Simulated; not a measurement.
# S2O8Cd2, r2SCAN: a self-consistent calculation at fixed positions

Program: an electronic-structure code (development build), plane waves with its own PAW datasets. The cell is a known structure type with other elements put in, at an estimated volume, with no exact symmetry. It was generated, and needn't be a real material.

## Input

Lengths are in Å, energies in eV and positions fractional. Keys for the starting density, mixing and convergence are left out.

```yaml
crystal:
  lattice:
    - [2.84588847, 4.31437176, -0.01767249]
    - [2.79794871, -4.28298928, 0.02112159]
    - [-0.00448393, 0.03301812, -7.34031666]
  atoms:
    - { symbol: S, position: [0.374629, 0.660645, 0.746787] }
    - { symbol: S, position: [0.671353, 0.341893, 0.250838] }
    - { symbol: O, position: [0.274284, 0.757828, 0.942681] }
    - { symbol: O, position: [0.740581, 0.235209, 0.446926] }
    - { symbol: O, position: [0.73673, 0.233801, 0.05812] }
    - { symbol: O, position: [0.265022, 0.756394, 0.547253] }
    - { symbol: Cd, position: [0.005422, 0.999035, 0.000349] }
    - { symbol: Cd, position: [0.001043, 0.984643, 0.494738] }
    - { symbol: O, position: [0.720816, 0.777312, 0.746199] }
    - { symbol: O, position: [0.288209, 0.208715, 0.254032] }
    - { symbol: O, position: [0.787651, 0.739184, 0.251974] }
    - { symbol: O, position: [0.218165, 0.296867, 0.755906] }
kpoints:
  mp_grid: { grid: [4, 4, 3], shift: [0.5, 0.5, 0.0] }
magnetization:
  spin_polarized: false
scf:
  occupations: { method: fermi_dirac, width: 0.0662 }
  lower_state_search: "off"
hamiltonian:
  pseudopotentials: { kind: paw }
  xc: r2scan
basis:
  ecutwfc: 500
```

## Result

- Free energy: -22887.2925 eV per cell, -1907.2744 eV per atom (its zero depends on the PAW datasets)
- Energy extrapolated to zero smearing: -22887.2925 eV per cell
- Valence electrons: 100
- k-points at the start of the run: 24
- Spin: not polarised

Electrons near each atom are the smooth valence density's integral over a sphere (radii in Å: S 1.32, O 0.95, Cd 1.40). The spheres may overlap, only waves up to 11 Å⁻¹ are summed, and the values aren't ionic charges.

| Atom | Electrons |
|---|---|
| S 1 | 6.91 |
| S 2 | 6.66 |
| O 3 | 5.67 |
| O 4 | 5.67 |
| O 5 | 5.72 |
| O 6 | 5.63 |
| Cd 7 | 18.59 |
| Cd 8 | 18.66 |
| O 9 | 5.71 |
| O 10 | 5.58 |
| O 11 | 5.56 |
| O 12 | 5.65 |

Long-wave Fourier components of the smooth valence density, as the integral over the cell of the density times exp(-iG·r), in electrons:

| h k l | d, Å | Re | Im |
|---|---|---|---|
| 0 0 1 | 7.340 | -0.46 | -0.90 |
| 1 0 0 | 4.742 | 26.5 | -0.11 |
| 0 1 0 | 4.694 | 30.7 | 2.11 |
| 1 -1 0 | 4.298 | 27.6 | -0.64 |
| 1 0 1 | 3.990 | 11.6 | -1.87 |
| 1 0 -1 | 3.976 | -12.0 | 0.73 |
| 0 1 -1 | 3.965 | 12.1 | 0.56 |
| 0 1 1 | 3.944 | -11.9 | -3.99 |
| 1 -1 1 | 3.724 | -13.5 | 1.49 |
| 1 -1 -1 | 3.695 | 13.7 | 0.87 |
| 0 0 2 | 3.670 | 19.7 | 1.61 |
| 1 0 2 | 2.908 | 28.6 | -0.31 |
| 0 1 -2 | 2.900 | 29.1 | 0.59 |
| 1 0 -2 | 2.897 | 26.2 | -1.89 |

This state isn't known to be the ground state.
